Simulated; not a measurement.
# Cl4Be2, PBE: a self-consistent calculation at fixed positions

Program: an electronic-structure code (development build), plane waves with its own PAW datasets. The cell is a known structure type with other elements put in, at an estimated volume. It was generated, and needn't be a real material.

## Input

Lengths are in Å, energies in eV and positions fractional. Keys for the starting density, mixing and convergence are left out.

```yaml
crystal:
  lattice:
    - [0.0, 0.0, 5.295424]
    - [5.320262, 0.0, 0.0]
    - [2.660131, 4.970132, -2.647712]
  atoms:
    - { symbol: Cl, position: [0.11501, 0.09919, 0.23002] }
    - { symbol: Cl, position: [0.88499, 0.90081, 0.76998] }
    - { symbol: Cl, position: [0.38499, 0.32921, 0.76998] }
    - { symbol: Cl, position: [0.61501, 0.67079, 0.23002] }
    - { symbol: Be, position: [0.25, 0.0, 0.0] }
    - { symbol: Be, position: [0.75, 0.0, 0.0] }
kpoints:
  mp_grid: { grid: [4, 4, 4], shift: [0.0, 0.0, 0.5] }
magnetization:
  spin_polarized: false
scf:
  occupations: { method: fermi_dirac }
  lower_state_search: "off"
hamiltonian:
  pseudopotentials: { kind: paw }
  xc: pbe
basis:
  ecutwfc: 420
```

## Result

- Free energy: -4511.9527 eV per cell, -751.9921 eV per atom (its zero depends on the PAW datasets)
- Energy extrapolated to zero smearing: -4511.9527 eV per cell
- Valence electrons: 32
- k-points at the start of the run: 17
- Spin: not polarised

Electrons near each atom are the smooth valence density's integral over a sphere (radii in Å: Cl 1.28, Be 1.31). The spheres may overlap, only waves up to 11 Å⁻¹ are summed, and the values aren't ionic charges.

| Atom | Electrons |
|---|---|
| Cl 1 | 6.27 |
| Cl 2 | 6.27 |
| Cl 3 | 6.27 |
| Cl 4 | 6.27 |
| Be 5 | 2.29 |
| Be 6 | 2.29 |

Long-wave Fourier components of the smooth valence density, as its integral over the cell times exp(-iG·r), in electrons:

| h k l | d, Å | Re | Im |
|---|---|---|---|
| 0 0 1 | 4.970 | 5.05 | 0.00 |
| 0 1 0 | 4.691 | 5.65 | 0.00 |
| 0 1 1 | 4.691 | 5.65 | 0.00 |
| 1 1 -1 | 2.995 | 13.5 | 0.00 |
| 1 -1 0 | 2.995 | 13.5 | 0.00 |
| 1 1 1 | 2.995 | -13.5 | 0.00 |
| 1 -1 -2 | 2.995 | -13.5 | 0.00 |
| 0 1 -1 | 2.813 | -0.94 | 0.00 |
| 0 1 2 | 2.813 | -0.94 | 0.00 |
| 0 2 1 | 2.660 | -9.49 | 0.00 |
| 2 0 -1 | 2.648 | 10.9 | 0.00 |
| 0 0 2 | 2.485 | -9.10 | 0.00 |
| 0 2 0 | 2.345 | -0.74 | 0.00 |
| 0 2 2 | 2.345 | -0.74 | 0.00 |

This state isn't known to be the ground state.
